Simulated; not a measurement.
# Eu2Si4Ir4, PBE: a self-consistent calculation at fixed positions

Program: an electronic-structure code (development build), plane waves with its own PAW datasets. The cell is a crystal's, with a point defect. It was generated, and needn't be a real material.

## Input

Lengths are in Å, energies in eV and positions fractional. Keys for the starting density, mixing and convergence are left out.

```yaml
crystal:
  lattice:
    - [0.031074, 8.047676, -0.132546]
    - [3.958898, 0.015537, -0.001346]
    - [1.988887, 2.101902, -5.011212]
  atoms:
    - { symbol: Eu, position: [0.003583, 0.007199, 0.998946] }
    - { symbol: Eu, position: [0.499107, 0.999991, 0.997645] }
    - { symbol: Si, position: [0.190903, 0.379545, 0.248513] }
    - { symbol: Si, position: [0.686034, 0.375459, 0.254851] }
    - { symbol: Si, position: [0.315404, 0.624591, 0.748526] }
    - { symbol: Ir, position: [0.818165, 0.609596, 0.743227] }
    - { symbol: Ir, position: [0.373526, 0.252225, 0.493024] }
    - { symbol: Si, position: [0.877276, 0.249568, 0.49561] }
    - { symbol: Ir, position: [0.122847, 0.752732, 0.500774] }
    - { symbol: Ir, position: [0.620495, 0.735837, 0.498442] }
kpoints:
  mp_grid: { grid: [3, 5, 4], shift: [0.5, 0.0, 0.5] }
magnetization:
  spin_polarized: false
scf:
  occupations: { method: fermi_dirac }
  lower_state_search: "off"
hamiltonian:
  pseudopotentials: { kind: paw }
  xc: pbe
basis:
  ecutwfc: 420
```

## Result

- Free energy: -67810.3557 eV per cell, -6781.0356 eV per atom (its zero depends on the PAW datasets)
- Energy extrapolated to zero smearing: -67809.5413 eV per cell
- Valence electrons: 118
- k-points at the start of the run: 30
- Spin: not polarised

Electrons near each atom are the smooth valence density's integral over a sphere (radii in Å: Eu 1.40, Si 1.40, Ir 1.40). The spheres may overlap, only waves up to 11 Å⁻¹ are summed, and the values aren't ionic charges.

| Atom | Electrons |
|---|---|
| Eu 1 | 14.87 |
| Eu 2 | 14.87 |
| Si 3 | 4.19 |
| Si 4 | 4.25 |
| Si 5 | 4.27 |
| Ir 6 | 16.65 |
| Ir 7 | 16.46 |
| Si 8 | 4.06 |
| Ir 9 | 16.58 |
| Ir 10 | 16.52 |

Long-wave Fourier components of the smooth valence density, as its integral over the cell times exp(-iG·r), in electrons:

| h k l | d, Å | Re | Im |
|---|---|---|---|
| 1 0 0 | 7.374 | -3.66 | 1.69 |
| 1 0 1 | 5.203 | -2.72 | 12.7 |
| 0 0 1 | 4.975 | -17.9 | 10.8 |
| 2 0 1 | 3.772 | 10.2 | 3.21 |
| 2 0 0 | 3.687 | 12.1 | -2.70 |
| 0 1 1 | 3.679 | 12.5 | -18.4 |
| 0 1 0 | 3.678 | 8.78 | 15.8 |
| 1 0 -1 | 3.522 | 16.0 | 1.91 |
| 1 1 1 | 3.516 | 10.9 | -15.1 |
| 1 -1 0 | 3.495 | 10.2 | -16.8 |
| 1 1 0 | 3.119 | -13.6 | 0.81 |
| 1 -1 -1 | 3.106 | -16.0 | 5.81 |
| 2 1 1 | 2.832 | 1.19 | -1.95 |
| 2 -1 0 | 2.811 | 0.96 | -1.87 |

This state isn't known to be the ground state.
